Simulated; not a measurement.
# Ag2Sb4S8Br2, a composed functional: a self-consistent calculation at fixed positions

Program: an electronic-structure code (development build), plane waves with its own PAW datasets. The cell is a known structure type with other elements put in, at an estimated volume. It was generated, and needn't be a real material.

## Input

Lengths are in Å, energies in eV and positions fractional. Keys for the starting density, mixing and convergence are left out.

```yaml
crystal:
  lattice:
    - [0.0, 3.798561, 0.0]
    - [9.909952, -1.899281, 0.0]
    - [-4.334407, 1.899281, -10.004951]
  atoms:
    - { symbol: Ag, position: [0.33668, 0.10714, 0.43378] }
    - { symbol: Ag, position: [0.66332, 0.89286, 0.56622] }
    - { symbol: Sb, position: [0.04659, 0.31008, 0.2169] }
    - { symbol: Sb, position: [0.95341, 0.68992, 0.7831] }
    - { symbol: Sb, position: [0.70494, 0.31292, 0.90304] }
    - { symbol: Sb, position: [0.29506, 0.68708, 0.09696] }
    - { symbol: S, position: [0.2123, 0.0764, 0.6518] }
    - { symbol: S, position: [0.7877, 0.9236, 0.3482] }
    - { symbol: S, position: [0.3195, 0.5075, 0.8685] }
    - { symbol: S, position: [0.6805, 0.4925, 0.1315] }
    - { symbol: S, position: [0.1013, 0.1779, 0.9753] }
    - { symbol: S, position: [0.8987, 0.8221, 0.0247] }
    - { symbol: S, position: [0.4634, 0.139, 0.2122] }
    - { symbol: S, position: [0.5366, 0.861, 0.7878] }
    - { symbol: Br, position: [0.89602, 0.32676, 0.53472] }
    - { symbol: Br, position: [0.10398, 0.67324, 0.46528] }
kpoints:
  mp_grid: { grid: [5, 2, 2], shift: [0.5, 0.5, 0.5] }
magnetization:
  spin_polarized: false
scf:
  occupations: { method: fermi_dirac }
  lower_state_search: "off"
hamiltonian:
  pseudopotentials: { kind: paw }
  xc:
    exchange: { pbe: { weight: 1.0, kappa: 0.476, mu: 0.1305 } }
    correlation: pbe
basis:
  ecutwfc: 420
```

## Result

- Free energy: -53153.1669 eV per cell, -3322.0729 eV per atom (its zero depends on the PAW datasets)
- Energy extrapolated to zero smearing: -53152.9789 eV per cell
- Valence electrons: 160
- k-points at the start of the run: 10
- Spin: not polarised

Electrons near each atom are the smooth valence density's integral over a sphere (radii in Å: Ag 1.40, Sb 1.40, S 1.32, Br 1.40). The spheres may overlap, only waves up to 11 Å⁻¹ are summed, and the values aren't ionic charges.

| Atom | Electrons |
|---|---|
| Ag 1 | 18.05 |
| Ag 2 | 18.05 |
| Sb 3 | 13.02 |
| Sb 4 | 13.02 |
| Sb 5 | 12.99 |
| Sb 6 | 12.99 |
| S 7 | 5.11 |
| S 8 | 5.11 |
| S 9 | 5.30 |
| S 10 | 5.30 |
| S 11 | 5.31 |
| S 12 | 5.31 |
| S 13 | 5.24 |
| S 14 | 5.24 |
| Br 15 | 5.97 |
| Br 16 | 5.97 |

Long-wave Fourier components of the smooth valence density, as its integral over the cell times exp(-iG·r), in electrons:

| h k l | d, Å | Re | Im |
|---|---|---|---|
| 0 0 1 | 10.005 | -2.38 | 0.00 |
| 0 1 0 | 9.093 | 11.9 | 0.00 |
| 0 1 -1 | 8.656 | -17.3 | 0.00 |
| 0 1 1 | 5.696 | -52.6 | 0.00 |
| 0 1 -2 | 5.378 | -3.48 | 0.00 |
| 0 0 2 | 5.003 | 14.4 | 0.00 |
| 0 2 -1 | 4.946 | -11.7 | 0.00 |
| 0 2 0 | 4.547 | -24.5 | 0.00 |
| 0 2 -2 | 4.328 | -5.72 | 0.00 |
| 0 1 2 | 3.792 | 30.0 | 0.00 |
| 1 -1 1 | 3.710 | 2.79 | 0.00 |
| 1 0 0 | 3.710 | 2.79 | 0.00 |
| 0 1 -3 | 3.632 | -14.7 | 0.00 |
| 0 2 1 | 3.631 | -25.9 | 0.00 |

This state isn't known to be the ground state.
